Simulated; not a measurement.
# BaNd2CoO5, a composed functional: a self-consistent calculation at fixed positions

Program: an electronic-structure code (development build), plane waves with its own PAW datasets. The cell matches entry 2002439 of the Crystallography Open Database, at 1.004 times its volume per atom.

## Input

Lengths are in Å, energies in eV and positions fractional. Keys for the starting density, mixing and convergence are left out.

```yaml
crystal:
  lattice:
    - [0.0, 5.964047, 0.0]
    - [3.813145, 0.0, 0.0]
    - [1.906572, 2.982023, -5.907971]
  atoms:
    - { symbol: Ba, position: [0.0, 0.0, 0.0] }
    - { symbol: Nd, position: [0.7031, 0.2031, 0.5938] }
    - { symbol: Nd, position: [0.2969, 0.7969, 0.4062] }
    - { symbol: Co, position: [0.5, 0.5, 0.0] }
    - { symbol: O, position: [0.5, 0.0, 0.0] }
    - { symbol: O, position: [0.11, 0.354, 0.292] }
    - { symbol: O, position: [0.598, 0.354, 0.292] }
    - { symbol: O, position: [0.89, 0.646, 0.708] }
    - { symbol: O, position: [0.402, 0.646, 0.708] }
kpoints:
  mp_grid: { grid: [4, 5, 3], shift: [0.0, 0.5, 0.0] }
magnetization:
  spin_polarized: false
scf:
  occupations: { method: fermi_dirac }
  lower_state_search: standard
hamiltonian:
  pseudopotentials: { kind: paw }
  xc: { exchange: r2scan, correlation: pbe }
basis:
  ecutwfc: 500
```

## Result

- Free energy: -28632.9853 eV per cell, -3181.4428 eV per atom (its zero depends on the PAW datasets)
- Energy extrapolated to zero smearing: -28632.6132 eV per cell
- Valence electrons: 85
- k-points at the start of the run: 31
- Spin: not polarised

Electrons near each atom are the smooth valence density's integral over a sphere (radii in Å: Ba 1.40, Nd 1.40, Co 1.39, O 0.95). The spheres may overlap, only waves up to 11 Å⁻¹ are summed, and the values aren't ionic charges.

| Atom | Electrons |
|---|---|
| Ba 1 | 7.34 |
| Nd 2 | 11.57 |
| Nd 3 | 11.57 |
| Co 4 | 16.84 |
| O 5 | 5.80 |
| O 6 | 5.67 |
| O 7 | 5.67 |
| O 8 | 5.67 |
| O 9 | 5.67 |

Long-wave Fourier components of the smooth valence density, as its integral over the cell times exp(-iG·r), in electrons:

| h k l | d, Å | Re | Im |
|---|---|---|---|
| 0 0 1 | 5.908 | 4.03 | 0.00 |
| 1 0 0 | 5.324 | -20.7 | 0.00 |
| 1 0 1 | 5.324 | -20.7 | 0.00 |
| 0 1 0 | 3.629 | -11.6 | 0.00 |
| 0 1 1 | 3.629 | -11.6 | 0.00 |
| 1 0 2 | 3.287 | -1.89 | 0.00 |
| 1 0 -1 | 3.287 | -1.89 | 0.00 |
| 1 -1 0 | 3.213 | -1.60 | 0.00 |
| 1 1 1 | 3.213 | -1.60 | 0.00 |
| 2 0 1 | 2.982 | 15.2 | 0.00 |
| 0 0 2 | 2.954 | 9.56 | 0.00 |
| 1 1 0 | 2.822 | 20.7 | 0.00 |
| 1 1 2 | 2.822 | 20.7 | 0.00 |
| 1 -1 1 | 2.822 | 20.7 | 0.00 |

This state isn't known to be the ground state.
